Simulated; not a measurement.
# AsAg2Sn2, a composed functional: a self-consistent calculation at fixed positions

Program: an electronic-structure code (development build), plane waves with its own PAW datasets. The cell is a known structure type with other elements put in, at an estimated volume. It was generated, and needn't be a real material.

## Input

Lengths are in Å, energies in eV and positions fractional. Keys for the starting density, mixing and convergence are left out.

```yaml
crystal:
  lattice:
    - [0.0, 4.566113, 0.0]
    - [4.566113, 0.0, 0.0]
    - [2.283056, 2.283056, -5.387254]
  atoms:
    - { symbol: As, position: [0.0, 0.0, 0.0] }
    - { symbol: Ag, position: [0.75, 0.25, 0.5] }
    - { symbol: Ag, position: [0.25, 0.75, 0.5] }
    - { symbol: Sn, position: [0.376, 0.376, 0.248] }
    - { symbol: Sn, position: [0.624, 0.624, 0.752] }
kpoints:
  mp_grid: { grid: [3, 3, 2], shift: [0, 0, 0] }
magnetization:
  spin_polarized: false
scf:
  occupations: { method: gaussian, width: 0.0527 }
hamiltonian:
  pseudopotentials: { kind: paw }
  xc:
    exchange: pbe
    correlation: pbe
    exx: { coeff: 0.395, omega: 0.323 }
basis:
  ecutwfc: 420
```

## Result

The hybrid ran on the mesh above. Its free energy and density were then corrected to a 4×4×4 mesh, by adding the change that a PBE run showed between the two meshes.

- Free energy: -32108.0014 eV per cell, -6421.6003 eV per atom (its zero depends on the PAW datasets)
- Valence electrons: 81
- k-points at the start of the run: 8
- Spin: not polarised

Electrons near each atom are the smooth valence density's integral over a sphere (radii in Å: As 1.40, Ag 1.40, Sn 1.40). The spheres may overlap, only waves up to 11 Å⁻¹ are summed, and the values aren't ionic charges.

| Atom | Electrons |
|---|---|
| As 1 | 13.55 |
| Ag 2 | 18.24 |
| Ag 3 | 18.24 |
| Sn 4 | 12.36 |
| Sn 5 | 12.36 |

Long-wave Fourier components of the smooth valence density, as its integral over the cell times exp(-iG·r), in electrons:

| h k l | d, Å | Re | Im |
|---|---|---|---|
| 0 0 1 | 5.387 | -19.8 | 0.00 |
| 0 1 0 | 4.204 | -2.63 | 0.00 |
| 0 1 1 | 4.204 | -2.65 | 0.00 |
| 1 0 0 | 4.204 | -2.63 | 0.00 |
| 1 0 1 | 4.204 | -2.65 | 0.00 |
| 1 -1 0 | 3.229 | 1.12 | 0.00 |
| 1 1 1 | 3.229 | 1.14 | 0.00 |
| 0 1 2 | 2.823 | 20.1 | 0.00 |
| 0 1 -1 | 2.823 | 20.2 | 0.00 |
| 1 0 2 | 2.823 | 20.1 | 0.00 |
| 1 0 -1 | 2.823 | 20.2 | 0.00 |
| 1 1 2 | 2.769 | 33.3 | 0.00 |
| 1 -1 1 | 2.769 | 33.3 | 0.00 |
| 1 -1 -1 | 2.769 | 33.3 | 0.00 |

This state isn't known to be the ground state.
